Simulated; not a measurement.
# PrP, r2SCAN: a self-consistent calculation at fixed positions

Program: an electronic-structure code (development build), plane waves with its own PAW datasets. The cell is a known structure type with other elements put in, then strained and with its atoms displaced. It was generated, and needn't be a real material.

## Input

Lengths are in Å, energies in eV and positions fractional. Keys for the starting density, mixing and convergence are left out.

```yaml
crystal:
  lattice:
    - [-0.010088, 2.833414, 2.857517]
    - [2.858456, -0.020255, 2.867684]
    - [2.851613, 2.83674, -0.013413]
  atoms:
    - { symbol: Pr, position: [0.027232, 0.994614, 0.01796] }
    - { symbol: P, position: [0.443982, 0.54079, 0.515505] }
kpoints:
  mp_grid: { grid: [6, 5, 5], shift: [0.0, 0.0, 0.0] }
magnetization:
  spin_polarized: false
scf:
  occupations: { method: tetrahedron }
  lower_state_search: standard
hamiltonian:
  pseudopotentials: { kind: paw }
  xc: r2scan
basis:
  ecutwfc: 500
```

## Result

- Free energy: -7709.6410 eV per cell, -3854.8205 eV per atom (its zero depends on the PAW datasets)
- Valence electrons: 18
- k-points at the start of the run: 76
- Spin: not polarised

Electrons near each atom are the smooth valence density's integral over a sphere (radii in Å: Pr 1.40, P 1.39). The spheres may overlap, only waves up to 11 Å⁻¹ are summed, and the values aren't ionic charges.

| Atom | Electrons |
|---|---|
| Pr 1 | 10.46 |
| P 2 | 4.73 |

Long-wave Fourier components of the smooth valence density, as the integral over the cell of the density times exp(-iG·r), in electrons:

| h k l | d, Å | Re | Im |
|---|---|---|---|
| 0 1 0 | 3.315 | 4.14 | 0.81 |
| 0 0 1 | 3.304 | 4.03 | -0.50 |
| 1 0 0 | 3.299 | 4.10 | -1.89 |
| 1 1 1 | 3.283 | 3.84 | -1.57 |
| 1 1 0 | 2.869 | 6.79 | -0.54 |
| 0 1 1 | 2.860 | 6.67 | -0.99 |
| 1 0 1 | 2.845 | 6.45 | -0.98 |
| 0 1 -1 | 2.029 | 2.77 | 0.30 |
| 1 0 -1 | 2.027 | 2.77 | 0.01 |
| 1 2 1 | 2.024 | 2.73 | -0.61 |
| 1 -1 0 | 2.023 | 2.65 | -0.31 |
| 2 1 1 | 2.012 | 2.48 | -0.88 |
| 1 1 2 | 2.011 | 2.55 | -0.88 |
| 1 2 0 | 1.733 | 1.44 | -0.12 |

This state isn't known to be the ground state. Spin polarisation was switched off, and a magnetic state may lie much lower.
